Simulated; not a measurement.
# Na4Ag2Sb2, a composed functional: a self-consistent calculation at fixed positions

Program: an electronic-structure code (development build), plane waves with its own PAW datasets. The cell is strained, with displaced atoms. It was generated, and needn't be a real material.

## Input

Lengths are in Å, energies in eV and positions fractional. Keys for the starting density, mixing and convergence are left out.

```yaml
crystal:
  lattice:
    - [4.603541, 3.962194, -0.077988]
    - [4.591418, -3.94794, 0.008257]
    - [0.043323, 0.063001, -5.648699]
  atoms:
    - { symbol: Na, position: [0.666183, 0.976525, 0.737508] }
    - { symbol: Na, position: [0.342939, 0.038233, 0.223298] }
    - { symbol: Na, position: [0.984068, 0.691281, 0.269716] }
    - { symbol: Na, position: [0.034756, 0.286622, 0.733084] }
    - { symbol: Ag, position: [0.54563, 0.501132, 0.011761] }
    - { symbol: Ag, position: [0.516703, 0.514166, 0.515174] }
    - { symbol: Sb, position: [0.243447, 0.765764, 0.75655] }
    - { symbol: Sb, position: [0.765225, 0.210802, 0.238427] }
kpoints:
  mp_grid: { grid: [2, 2, 2], shift: [0, 0, 0] }
magnetization:
  spin_polarized: false
scf:
  occupations: { method: methfessel_paxton, width: 0.0758 }
hamiltonian:
  pseudopotentials: { kind: paw }
  xc:
    exchange: pbe
    correlation: pbe
    exx: [{ coeff: 0.198, omega: 0.939 }, { coeff: 0.128 }]
basis:
  ecutwfc: 420
```

## Result

The hybrid ran on the mesh above. Its free energy and density were then corrected to a 3×3×3 mesh, by adding the change that a PBE run showed between the two meshes.

- Free energy: -34108.8044 eV per cell, -4263.6006 eV per atom (its zero depends on the PAW datasets)
- Valence electrons: 104
- k-points at the start of the run: 8
- Spin: not polarised

Electrons near each atom are the smooth valence density's integral over a sphere (radii in Å: Na 1.40, Ag 1.40, Sb 1.40). The spheres may overlap, only waves up to 11 Å⁻¹ are summed, and the values aren't ionic charges.

| Atom | Electrons |
|---|---|
| Na 1 | 8.27 |
| Na 2 | 8.27 |
| Na 3 | 8.22 |
| Na 4 | 8.23 |
| Ag 5 | 18.24 |
| Ag 6 | 18.23 |
| Sb 7 | 13.28 |
| Sb 8 | 13.32 |

Long-wave Fourier components of the smooth valence density, as the integral over the cell of the density times exp(-iG·r), in electrons:

| h k l | d, Å | Re | Im |
|---|---|---|---|
| 1 0 0 | 6.004 | -24.0 | 5.83 |
| 0 1 0 | 5.987 | -18.3 | 0.89 |
| 0 0 1 | 5.647 | 0.37 | 0.48 |
| 1 1 0 | 4.597 | 36.9 | -5.84 |
| 1 0 1 | 4.169 | 10.9 | 0.82 |
| 0 1 -1 | 4.122 | 12.1 | -1.27 |
| 0 1 1 | 4.094 | -9.44 | -2.78 |
| 1 0 -1 | 4.060 | -13.5 | 2.33 |
| 1 -1 0 | 3.954 | 0.74 | -2.03 |
| 1 1 1 | 3.592 | 5.48 | -1.35 |
| 1 1 -1 | 3.539 | -3.41 | -3.87 |
| 1 -1 1 | 3.273 | -23.3 | -3.50 |
| 1 -1 -1 | 3.206 | 20.2 | -6.08 |
| 2 0 0 | 3.002 | 12.2 | -9.72 |

This state isn't known to be the ground state.
